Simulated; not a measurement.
# Ni3B3Ti3, PBE: a self-consistent calculation at fixed positions

Program: an electronic-structure code (development build), plane waves with its own PAW datasets. The cell is disordered. It was generated, and needn't be a real material.

## Input

Lengths are in Å, energies in eV and positions fractional. Keys for the starting density, mixing and convergence are left out.

```yaml
crystal:
  lattice:
    - [4.441874, 0.062622, -1.3112]
    - [-0.228667, 4.68876, -0.55538]
    - [-0.449629, 0.827925, 4.496804]
  atoms:
    - { symbol: Ni, position: [0.617315, 0.36926, 0.091076] }
    - { symbol: Ni, position: [0.286717, 0.769821, 0.582147] }
    - { symbol: Ni, position: [0.825249, 0.993465, 0.995225] }
    - { symbol: B, position: [0.547309, 0.085903, 0.557748] }
    - { symbol: B, position: [0.870076, 0.680063, 0.306885] }
    - { symbol: B, position: [0.714297, 0.636656, 0.801375] }
    - { symbol: Ti, position: [0.009253, 0.191289, 0.590518] }
    - { symbol: Ti, position: [0.362649, 0.910964, 0.101548] }
    - { symbol: Ti, position: [0.128314, 0.417207, 0.120029] }
kpoints:
  mp_grid: { grid: [4, 4, 4], shift: [0.0, 0.0, 0.0] }
magnetization:
  spin_polarized: false
scf:
  occupations: { method: fermi_dirac }
  lower_state_search: "off"
hamiltonian:
  pseudopotentials: { kind: paw }
  xc: pbe
basis:
  ecutwfc: 420
```

## Result

- Free energy: -25483.0942 eV per cell, -2831.4549 eV per atom (its zero depends on the PAW datasets)
- Energy extrapolated to zero smearing: -25482.9923 eV per cell
- Valence electrons: 99
- k-points at the start of the run: 36
- Spin: not polarised

Electrons near each atom are the smooth valence density's integral over a sphere (radii in Å: Ni 1.38, B 1.15, Ti 1.40). The spheres may overlap, only waves up to 11 Å⁻¹ are summed, and the values aren't ionic charges.

| Atom | Electrons |
|---|---|
| Ni 1 | 18.63 |
| Ni 2 | 18.56 |
| Ni 3 | 18.90 |
| B 4 | 3.03 |
| B 5 | 3.16 |
| B 6 | 3.06 |
| Ti 7 | 11.39 |
| Ti 8 | 11.58 |
| Ti 9 | 11.70 |

Long-wave Fourier components of the smooth valence density, as its integral over the cell times exp(-iG·r), in electrons:

| h k l | d, Å | Re | Im |
|---|---|---|---|
| 0 1 0 | 4.714 | 9.82 | -1.37 |
| 1 0 0 | 4.304 | 0.62 | -0.87 |
| 0 0 1 | 4.260 | 19.4 | -6.37 |
| 1 0 -1 | 3.812 | -9.53 | 18.5 |
| 0 1 1 | 3.283 | -7.23 | -4.24 |
| 1 1 0 | 3.223 | 23.5 | -3.42 |
| 1 -1 0 | 3.136 | -12.4 | 9.25 |
| 0 1 -1 | 3.050 | 9.38 | -21.4 |
| 1 -1 -1 | 3.027 | 19.7 | -3.27 |
| 1 1 -1 | 2.906 | -5.22 | 11.4 |
| 1 0 1 | 2.587 | -0.38 | 27.1 |
| 0 2 0 | 2.357 | 0.57 | 19.8 |
| 1 1 1 | 2.329 | 2.98 | 20.0 |
| 2 0 -1 | 2.292 | 4.91 | -1.17 |

This state isn't known to be the ground state.
